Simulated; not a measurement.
# Cd4As3Na, PBE: a self-consistent calculation at fixed positions

Program: an electronic-structure code (development build), plane waves with its own PAW datasets. The cell is a known structure type with other elements put in, then strained and with its atoms displaced. It was generated, and needn't be a real material.

## Input

Lengths are in Å, energies in eV and positions fractional. Keys for the starting density, mixing and convergence are left out.

```yaml
crystal:
  lattice:
    - [2.10871, 3.635744, -0.026497]
    - [-2.053845, 3.604067, -0.127671]
    - [0.252555, -2.651549, 11.732659]
  atoms:
    - { symbol: Cd, position: [0.066065, 0.127066, 0.271498] }
    - { symbol: Cd, position: [0.943125, 0.909055, 0.719863] }
    - { symbol: Cd, position: [0.30884, 0.315603, 0.913954] }
    - { symbol: Cd, position: [0.712512, 0.673206, 0.095564] }
    - { symbol: As, position: [0.27547, 0.171931, 0.692124] }
    - { symbol: As, position: [0.793785, 0.741215, 0.318907] }
    - { symbol: As, position: [0.969011, 0.096077, 0.011199] }
    - { symbol: Na, position: [0.530514, 0.519869, 0.510276] }
kpoints:
  mp_grid: { grid: [5, 5, 2], shift: [0.0, 0.0, 0.0] }
magnetization:
  spin_polarized: false
scf:
  occupations: { method: fermi_dirac, width: 0.0197 }
  lower_state_search: "off"
hamiltonian:
  pseudopotentials: { kind: paw }
  xc: pbe
basis:
  ecutwfc: 420
```

## Result

- Free energy: -49070.2489 eV per cell, -6133.7811 eV per atom (its zero depends on the PAW datasets)
- Energy extrapolated to zero smearing: -49070.2480 eV per cell
- Valence electrons: 134
- k-points at the start of the run: 26
- Spin: not polarised

Electrons near each atom are the smooth valence density's integral over a sphere (radii in Å: Cd 1.40, As 1.40, Na 1.40). The spheres may overlap, only waves up to 11 Å⁻¹ are summed, and the values aren't ionic charges.

| Atom | Electrons |
|---|---|
| Cd 1 | 19.11 |
| Cd 2 | 19.09 |
| Cd 3 | 18.89 |
| Cd 4 | 19.12 |
| As 5 | 14.50 |
| As 6 | 14.48 |
| As 7 | 14.60 |
| Na 8 | 8.20 |

Long-wave Fourier components of the smooth valence density, as its integral over the cell times exp(-iG·r), in electrons:

| h k l | d, Å | Re | Im |
|---|---|---|---|
| 0 0 1 | 11.663 | 20.9 | -1.22 |
| 0 0 2 | 5.832 | -16.3 | -4.29 |
| 0 0 3 | 3.888 | 36.2 | -1.73 |
| 1 0 0 | 3.620 | 24.2 | 3.05 |
| 1 1 -1 | 3.614 | 22.4 | -5.68 |
| 0 1 -1 | 3.551 | -14.9 | -16.6 |
| 1 0 -1 | 3.541 | -19.1 | 6.35 |
| 0 1 0 | 3.539 | 16.9 | -7.25 |
| 1 1 0 | 3.513 | -12.1 | -9.13 |
| 1 1 -2 | 3.394 | 24.4 | 2.58 |
| 1 0 1 | 3.379 | 29.0 | -6.01 |
| 0 1 -2 | 3.271 | -40.7 | 0.81 |
| 0 1 1 | 3.243 | 14.2 | -2.01 |
| 1 0 -2 | 3.196 | -38.4 | 4.36 |

This state isn't known to be the ground state.
